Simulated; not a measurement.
# Te4Au2Cl2, r2SCAN: a self-consistent calculation at fixed positions

Program: an electronic-structure code (development build), plane waves with its own PAW datasets. The cell is a known structure type with other elements put in, then strained and with its atoms displaced. It was generated, and needn't be a real material.

## Input

Lengths are in Å, energies in eV and positions fractional. Keys for the starting density, mixing and convergence are left out.

```yaml
crystal:
  lattice:
    - [3.960668, -0.007579, 0.004757]
    - [1.991521, -5.862009, -0.018423]
    - [-0.01038, -0.030756, -8.695181]
  atoms:
    - { symbol: Te, position: [0.660755, 0.780091, 0.933062] }
    - { symbol: Te, position: [0.448807, 0.21016, 0.450375] }
    - { symbol: Te, position: [0.462972, 0.264952, 0.043944] }
    - { symbol: Te, position: [0.669553, 0.764104, 0.531842] }
    - { symbol: Au, position: [0.140083, 0.840367, 0.720146] }
    - { symbol: Au, position: [0.934781, 0.174613, 0.213014] }
    - { symbol: Cl, position: [0.854217, 0.286294, 0.750741] }
    - { symbol: Cl, position: [0.207514, 0.679174, 0.225487] }
kpoints:
  mp_grid: { grid: [5, 3, 2], shift: [0.0, 0.5, 0.0] }
magnetization:
  spin_polarized: false
scf:
  occupations: { method: fermi_dirac }
  lower_state_search: "off"
hamiltonian:
  pseudopotentials: { kind: paw }
  xc: r2scan
basis:
  ecutwfc: 500
```

## Result

- Free energy: -56474.3267 eV per cell, -7059.2908 eV per atom (its zero depends on the PAW datasets)
- Energy extrapolated to zero smearing: -56474.3019 eV per cell
- Valence electrons: 116
- k-points at the start of the run: 16
- Spin: not polarised

Electrons near each atom are the smooth valence density's integral over a sphere (radii in Å: Te 1.40, Au 1.40, Cl 1.28). The spheres may overlap, only waves up to 11 Å⁻¹ are summed, and the values aren't ionic charges.

| Atom | Electrons |
|---|---|
| Te 1 | 14.00 |
| Te 2 | 14.03 |
| Te 3 | 14.19 |
| Te 4 | 14.12 |
| Au 5 | 18.00 |
| Au 6 | 18.08 |
| Cl 7 | 6.21 |
| Cl 8 | 6.19 |

Long-wave Fourier components of the smooth valence density, as its integral over the cell times exp(-iG·r), in electrons:

| h k l | d, Å | Re | Im |
|---|---|---|---|
| 0 0 1 | 8.695 | 0.97 | 0.67 |
| 0 1 0 | 5.858 | 18.3 | -0.98 |
| 0 1 1 | 4.874 | -34.3 | -3.38 |
| 0 1 -1 | 4.842 | 27.6 | -9.25 |
| 0 0 2 | 4.348 | 1.75 | -8.61 |
| 1 1 0 | 3.756 | 2.79 | 4.09 |
| 1 0 0 | 3.748 | -6.96 | 7.04 |
| 0 1 2 | 3.503 | -8.84 | -1.63 |
| 0 1 -2 | 3.479 | -2.57 | 1.56 |
| 1 1 -1 | 3.448 | 0.74 | 1.70 |
| 1 1 1 | 3.448 | 8.91 | -0.83 |
| 1 0 -1 | 3.447 | 0.24 | 1.94 |
| 1 0 1 | 3.436 | 1.70 | 2.90 |
| 0 2 0 | 2.929 | -51.4 | 2.21 |

This state isn't known to be the ground state.
